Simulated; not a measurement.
# B2I2O2, PBE: a self-consistent calculation at fixed positions

Program: an electronic-structure code (development build), plane waves with its own PAW datasets. The cell is a known structure type with other elements put in, at an estimated volume, with no exact symmetry. It was generated, and needn't be a real material.

## Input

Lengths are in Å, energies in eV and positions fractional. Keys for the starting density, mixing and convergence are left out.

```yaml
crystal:
  lattice:
    - [3.41427247, -0.00039815, -0.00053452]
    - [-0.00039815, 3.40337313, -0.0042811]
    - [-0.00127209, -0.01019462, 8.12381054]
  atoms:
    - { symbol: B, position: [0.744598, 0.725994, 0.38286], spin: 0.1667 }
    - { symbol: B, position: [0.279699, 0.253559, 0.618547], spin: 0.1667 }
    - { symbol: I, position: [0.246204, 0.264528, 0.17277], spin: 0.1667 }
    - { symbol: I, position: [0.779099, 0.741082, 0.830406], spin: 0.1667 }
    - { symbol: O, position: [0.736401, 0.250677, 0.514874], spin: 0.1667 }
    - { symbol: O, position: [0.227794, 0.775092, 0.487708], spin: 0.1667 }
kpoints:
  mp_grid: { grid: [5, 5, 3], shift: [0.5, 0.0, 0.5] }
magnetization:
  spin_polarized: true
scf:
  occupations: { method: fermi_dirac, width: 0.0506 }
hamiltonian:
  pseudopotentials: { kind: paw }
  xc: pbe
basis:
  ecutwfc: 420
total_charge: 1.0
```

## Result

- Free energy: -16472.3987 eV per cell, -2745.3998 eV per atom (its zero depends on the PAW datasets)
- Energy extrapolated to zero smearing: -16472.3798 eV per cell
- Valence electrons: 51
- k-points at the start of the run: 38
- Spin: collinear, with every site's spin moment under 0.01 μB

Electrons near each atom are the smooth valence density's integral over a sphere (radii in Å: B 1.15, I 1.40, O 0.95). The spheres may overlap, only waves up to 11 Å⁻¹ are summed, and the values aren't ionic charges.

| Atom | Electrons |
|---|---|
| B 1 | 2.07 |
| B 2 | 2.12 |
| I 3 | 14.78 |
| I 4 | 14.77 |
| O 5 | 5.50 |
| O 6 | 5.48 |

Long-wave Fourier components of the smooth valence density, as its integral over the cell times exp(-iG·r), in electrons:

| h k l | d, Å | Re | Im |
|---|---|---|---|
| 0 0 1 | 8.124 | -0.48 | -0.04 |
| 0 0 2 | 4.062 | -3.29 | 0.10 |
| 1 0 0 | 3.414 | 2.23 | -0.13 |
| 0 1 0 | 3.403 | -1.17 | -0.05 |
| 1 0 -1 | 3.148 | 18.3 | -1.19 |
| 1 0 1 | 3.147 | -16.4 | 1.30 |
| 0 1 -1 | 3.142 | 14.7 | -0.12 |
| 0 1 1 | 3.136 | -17.2 | 0.63 |
| 0 0 3 | 2.708 | -24.9 | 0.72 |
| 1 0 -2 | 2.614 | 14.0 | -1.05 |
| 1 0 2 | 2.613 | -15.6 | 1.83 |
| 0 1 -2 | 2.612 | 18.9 | 0.01 |
| 0 1 2 | 2.606 | -16.2 | 0.51 |
| 1 -1 0 | 2.411 | 10.0 | -2.60 |

This state isn't known to be the ground state.
